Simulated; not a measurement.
# Sb2Tm2, PBE +U: a self-consistent calculation at fixed positions

Program: an electronic-structure code (development build), plane waves with its own PAW datasets. The cell is strained, with displaced atoms. It was generated, and needn't be a real material.

## Input

Lengths are in Å, energies in eV and positions fractional. Keys for the starting density, mixing and convergence are left out.

```yaml
crystal:
  lattice:
    - [-3.118761, -0.084121, 3.172866]
    - [3.10867, -0.09688, 3.162775]
    - [-0.012759, 6.392822, -0.181001]
  atoms:
    - { symbol: Sb, position: [0.987078, 0.97581, 0.963438] }
    - { symbol: Sb, position: [0.567419, 0.458839, 0.531999] }
    - { symbol: Tm, position: [0.074256, 0.998172, 0.482855] }
    - { symbol: Tm, position: [0.505542, 0.441411, 0.029911] }
kpoints:
  mp_grid: { grid: [4, 4, 3], shift: [0.5, 0.5, 0.5] }
magnetization:
  spin_polarized: false
scf:
  occupations: { method: fermi_dirac }
hamiltonian:
  pseudopotentials: { kind: paw }
  xc: pbe
  hubbard:
    projectors: all-electron-ortho-atomic
    sites: [{ species: Tm, l: f, u_eff: 5.64 }]
basis:
  ecutwfc: 420
```

## Result

- Free energy: -38791.0394 eV per cell, -9697.7599 eV per atom (its zero depends on the PAW datasets)
- Energy extrapolated to zero smearing: -38790.9034 eV per cell
- Valence electrons: 76
- k-points at the start of the run: 24
- Spin: not polarised

Electrons near each atom are the smooth valence density's integral over a sphere (radii in Å: Sb 1.40, Tm 1.40). The spheres may overlap, only waves up to 11 Å⁻¹ are summed, and the values aren't ionic charges.

| Atom | Electrons |
|---|---|
| Sb 1 | 13.21 |
| Sb 2 | 13.23 |
| Tm 3 | 20.77 |
| Tm 4 | 20.76 |

Eigenvalues of the Hubbard occupation matrices (for one spin):

- Tm 3 4f: 0.29 1.00 1.00 1.00 1.00 1.00 1.00
- Tm 4 4f: 0.29 1.00 1.00 1.00 1.00 1.00 1.00

Long-wave Fourier components of the smooth valence density, as its integral over the cell times exp(-iG·r), in electrons:

| h k l | d, Å | Re | Im |
|---|---|---|---|
| 0 0 1 | 6.385 | -0.33 | -0.43 |
| 1 0 0 | 4.446 | -1.01 | -2.08 |
| 0 1 0 | 4.431 | 1.51 | -7.77 |
| 0 1 -1 | 3.716 | -12.4 | -3.72 |
| 1 0 -1 | 3.714 | -11.4 | 2.98 |
| 1 0 1 | 3.587 | -14.9 | 7.01 |
| 0 1 1 | 3.570 | -14.3 | -0.73 |
| 0 0 2 | 3.192 | 48.0 | -2.00 |
| 1 1 0 | 3.164 | 48.0 | -1.19 |
| 1 -1 0 | 3.114 | 45.2 | -20.1 |
| 1 1 -1 | 2.901 | 0.33 | 15.6 |
| 1 -1 1 | 2.803 | 1.40 | 4.81 |
| 1 -1 -1 | 2.794 | 2.73 | 6.51 |
| 1 1 1 | 2.773 | 0.42 | 13.9 |

This state isn't known to be the ground state.
